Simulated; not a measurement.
# PCuHfMn2As2, a composed functional +U: a self-consistent calculation at fixed positions

Program: an electronic-structure code (development build), plane waves with its own PAW datasets. The cell is a stack of two films. It was generated, and needn't be a real material.

## Input

Lengths are in Å, energies in eV and positions fractional. Keys for the starting density, mixing and convergence are left out.

```yaml
crystal:
  lattice:
    - [3.836139, -0.006105, -0.000707]
    - [1.923355, -3.322105, -0.001073]
    - [-0.00234, 0.002749, 12.661179]
  atoms:
    - { symbol: P, position: [0.027994, 0.502749, 0.234774] }
    - { symbol: Cu, position: [0.042772, 0.371628, 0.427878], spin: 1.0 }
    - { symbol: Hf, position: [0.770379, 0.126913, 0.086947] }
    - { symbol: Mn, position: [0.239446, 0.360994, 0.719099], spin: 4.5 }
    - { symbol: Mn, position: [0.214302, 0.432641, 0.919369], spin: 4.5 }
    - { symbol: As, position: [0.582751, 0.710635, 0.828442] }
    - { symbol: As, position: [0.839063, 0.041653, 0.589419] }
kpoints:
  mp_grid: { grid: [5, 5, 2], shift: [0.5, 0.0, 0.0] }
magnetization:
  spin_polarized: true
scf:
  occupations: { method: fermi_dirac }
hamiltonian:
  pseudopotentials: { kind: paw }
  xc: { exchange: r2scan, correlation: pbesol }
  hubbard:
    projectors: all-electron-ortho-atomic
    sites:
      - { species: Cu, l: d, u_eff: 2.81 }
      - { species: Mn, l: d, u_eff: 4.81 }
basis:
  ecutwfc: 500
```

## Result

- Free energy: -40694.0490 eV per cell, -5813.4356 eV per atom (its zero depends on the PAW datasets)
- Energy extrapolated to zero smearing: -40693.9926 eV per cell
- Valence electrons: 110
- k-points at the start of the run: 26
- Spin: collinear
- Total spin moment of the cell: about 0.9 μB

Electrons near each atom are the smooth valence density's integral over a sphere (radii in Å: P 1.39, Cu 1.40, Hf 1.40, Mn 1.40, As 1.40). The spheres may overlap, only waves up to 11 Å⁻¹ are summed, and the values aren't ionic charges. The spin moments are the program's own, from other spheres that don't overlap.

| Atom | Electrons | Spin moment, μB |
|---|---|---|
| P 1 | 4.26 | 0.14 |
| Cu 2 | 18.05 | 0.05 |
| Hf 3 | 23.64 | -0.11 |
| Mn 4 | 14.08 | -4.32 |
| Mn 5 | 14.27 | 4.25 |
| As 6 | 14.47 | 0.02 |
| As 7 | 13.89 | 0.39 |

Long-wave Fourier components of the smooth valence density, as its integral over the cell times exp(-iG·r), in electrons:

| h k l | d, Å | Re | Im |
|---|---|---|---|
| 0 0 1 | 12.661 | 9.71 | 16.0 |
| 0 0 2 | 6.331 | 10.6 | -1.99 |
| 0 0 3 | 4.220 | -9.18 | -20.8 |
| 1 1 0 | 3.326 | -10.9 | 15.7 |
| 0 1 0 | 3.319 | -9.10 | -29.2 |
| 1 0 0 | 3.317 | 18.7 | 6.70 |
| 1 1 -1 | 3.217 | 14.4 | 21.5 |
| 1 1 1 | 3.216 | 9.28 | 1.73 |
| 0 1 -1 | 3.211 | 11.6 | 12.0 |
| 0 1 1 | 3.210 | -5.99 | -4.73 |
| 1 0 -1 | 3.209 | -31.3 | 19.5 |
| 1 0 1 | 3.208 | -4.57 | -6.23 |
| 0 0 4 | 3.165 | -19.8 | -0.13 |
| 1 1 -2 | 2.945 | -15.4 | 39.3 |

This state isn't known to be the ground state.
